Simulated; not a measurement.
# O12Ti4B4, PBE +U: a self-consistent calculation at fixed positions

Program: an electronic-structure code (development build), plane waves with its own PAW datasets. The cell matches entry 8103469 of the Crystallography Open Database, at 0.968 times its volume per atom.

## Input

Lengths are in Å, energies in eV and positions fractional. Keys for the starting density, mixing and convergence are left out.

```yaml
crystal:
  lattice:
    - [4.62245372, 2.66878117, 9.85993529]
    - [-2.31122686, 1.33439059, 4.92996764]
    - [0.0, -2.66877128, 4.92996764]
  atoms:
    - { symbol: O, position: [0.475815, 0.25, 0.54837] }
    - { symbol: O, position: [0.975815, 0.25, 0.54837] }
    - { symbol: O, position: [0.274185, 0.95163, 0.25] }
    - { symbol: O, position: [0.774185, 0.95163, 0.25] }
    - { symbol: O, position: [0.125, 0.54837, 0.95163] }
    - { symbol: O, position: [0.625, 0.54837, 0.95163] }
    - { symbol: O, position: [0.024185, 0.75, 0.45163] }
    - { symbol: O, position: [0.524185, 0.75, 0.45163] }
    - { symbol: O, position: [0.225815, 0.04837, 0.75] }
    - { symbol: O, position: [0.725815, 0.04837, 0.75] }
    - { symbol: O, position: [0.375, 0.45163, 0.04837] }
    - { symbol: O, position: [0.875, 0.45163, 0.04837] }
    - { symbol: Ti, position: [0.0, 0.0, 0.0], spin: 1.0 }
    - { symbol: Ti, position: [0.5, 0.0, 0.0], spin: 1.0 }
    - { symbol: Ti, position: [0.25, 0.5, 0.5], spin: 1.0 }
    - { symbol: Ti, position: [0.75, 0.5, 0.5], spin: 1.0 }
    - { symbol: B, position: [0.125, 0.25, 0.25] }
    - { symbol: B, position: [0.625, 0.25, 0.25] }
    - { symbol: B, position: [0.375, 0.75, 0.75] }
    - { symbol: B, position: [0.875, 0.75, 0.75] }
kpoints:
  mp_grid: { grid: [3, 5, 5], shift: [0.5, 0.0, 0.0] }
magnetization:
  spin_polarized: true
scf:
  occupations: { method: fermi_dirac }
hamiltonian:
  pseudopotentials: { kind: paw }
  xc: pbe
  hubbard:
    projectors: all-electron-ortho-atomic
    sites: [{ species: Ti, l: d, u_eff: 1.88 }]
basis:
  ecutwfc: 420
```

## Result

- Free energy: -17448.6574 eV per cell, -872.4329 eV per atom (its zero depends on the PAW datasets)
- Energy extrapolated to zero smearing: -17448.6562 eV per cell
- Valence electrons: 132
- k-points at the start of the run: 38 (the crystal's symmetry wasn't imposed)
- Spin: collinear
- Total spin moment of the cell: about 4.0 μB

Electrons near each atom are the smooth valence density's integral over a sphere (radii in Å: O 0.95, Ti 1.40, B 1.15). The spheres may overlap, only waves up to 11 Å⁻¹ are summed, and the values aren't ionic charges. The spin moments are the program's own, from other spheres that don't overlap.

| Atom | Electrons | Spin moment, μB |
|---|---|---|
| O 1 | 5.94 | -0.01 |
| O 2 | 5.94 | -0.01 |
| O 3 | 5.94 | -0.01 |
| O 4 | 5.94 | -0.01 |
| O 5 | 5.94 | -0.01 |
| O 6 | 5.94 | -0.01 |
| O 7 | 5.94 | -0.01 |
| O 8 | 5.94 | -0.01 |
| O 9 | 5.94 | -0.01 |
| O 10 | 5.94 | -0.01 |
| O 11 | 5.94 | -0.01 |
| O 12 | 5.94 | -0.01 |
| Ti 13 | 11.41 | 0.73 |
| Ti 14 | 11.41 | 0.73 |
| Ti 15 | 11.41 | 0.73 |
| Ti 16 | 11.41 | 0.73 |
| B 17 | 5.31 | 0.01 |
| B 18 | 5.31 | 0.01 |
| B 19 | 5.31 | 0.01 |
| B 20 | 5.31 | 0.01 |

Long-wave Fourier components of the smooth valence density, as its integral over the cell times exp(-iG·r), in electrons:

| h k l | d, Å | Re | Im |
|---|---|---|---|
| 0 1 0 | 3.864 | -0.08 | 0.00 |
| 2 0 0 | 3.864 | 0.08 | 0.00 |
| 2 1 0 | 3.520 | 18.4 | 0.00 |
| 2 0 1 | 3.520 | 18.5 | 0.00 |
| 0 1 1 | 3.520 | 18.5 | 0.00 |
| 4 1 1 | 2.716 | 37.5 | 0.00 |
| 2 2 1 | 2.716 | 37.5 | 0.00 |
| 2 1 2 | 2.716 | 37.4 | 0.00 |
| 4 2 2 | 2.465 | -25.6 | 0.00 |
| 4 1 2 | 2.379 | 0.38 | 0.00 |
| 2 2 2 | 2.379 | -0.38 | 0.00 |
| 2 -1 0 | 2.311 | 4.84 | 0.00 |
| 0 1 -1 | 2.311 | 4.70 | 0.00 |
| 2 0 -1 | 2.311 | 4.70 | 0.00 |

This state isn't known to be the ground state.
